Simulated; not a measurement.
# CBr2H, LC-ωPBE: a self-consistent calculation at fixed positions

Program: an electronic-structure code (development build), plane waves with its own PAW datasets. The system is an isolated atom, molecule or cluster in a periodic box.

## Input

Lengths are in Å, energies in eV and positions fractional. Keys for the starting density, mixing and convergence are left out.

```yaml
crystal:
  lattice:
    - [11.373736, 0.0, 0.0]
    - [0.0, 11.766185, 0.0]
    - [0.0, 0.0, 12.476528]
  atoms:
    - { symbol: C, position: [0.550515783, 0.492660559, 0.472231103], spin: 1.0 }
    - { symbol: Br, position: [0.484352587, 0.430528699, 0.601363015], spin: 0.0 }
    - { symbol: H, position: [0.574489724, 0.419413578, 0.417428871], spin: 0.0 }
    - { symbol: Br, position: [0.425510276, 0.580586422, 0.398636985], spin: 0.0 }
kpoints:
  mp_grid: { grid: [1, 1, 1], shift: [0, 0, 0] }
magnetization:
  spin_polarized: true
scf:
  occupations: { method: fermi_dirac, width: 0.0338 }
hamiltonian:
  pseudopotentials: { kind: paw }
  xc: lc_wpbe
basis:
  ecutwfc: 420
```

## Result

- Free energy: -5833.2135 eV per cell, -1458.3034 eV per atom (its zero depends on the PAW datasets)
- Valence electrons: 19
- k-points at the start of the run: 1
- Spin: collinear
- Total spin moment of the cell: about 1.0 μB

Electrons near each atom are the smooth valence density's integral over a sphere (radii in Å: C 1.06, Br 1.40, H 0.66). The spheres may overlap, only waves up to 11 Å⁻¹ are summed, and the values aren't ionic charges. The spin moments are the program's own, from other spheres that don't overlap.

| Atom | Electrons | Spin moment, μB |
|---|---|---|
| C 1 | 3.74 | 0.19 |
| Br 2 | 6.19 | 0.04 |
| H 3 | 0.81 | 0.01 |
| Br 4 | 6.13 | 0.04 |

Long-wave Fourier components of the smooth valence density, as its integral over the cell times exp(-iG·r), in electrons:

| h k l | d, Å | Re | Im |
|---|---|---|---|
| 0 0 1 | 12.476 | -15.3 | -1.10 |
| 0 1 0 | 11.766 | -16.4 | -0.15 |
| 1 0 0 | 11.374 | -16.9 | -2.02 |
| 0 1 1 | 8.560 | 16.4 | 1.11 |
| 0 1 -1 | 8.560 | 10.2 | -0.69 |
| 1 0 1 | 8.405 | 12.7 | 1.93 |
| 1 0 -1 | 8.405 | 14.6 | 0.68 |
| 1 1 0 | 8.178 | 15.9 | 1.93 |
| 1 -1 0 | 8.178 | 13.3 | 1.12 |
| 1 1 1 | 6.839 | -14.9 | -2.77 |
| 1 1 -1 | 6.839 | -10.8 | 0.12 |
| 1 -1 1 | 6.839 | -7.29 | -0.10 |
| 1 -1 -1 | 6.839 | -14.3 | -0.98 |
| 0 0 2 | 6.238 | 7.05 | 1.83 |

This state isn't known to be the ground state.
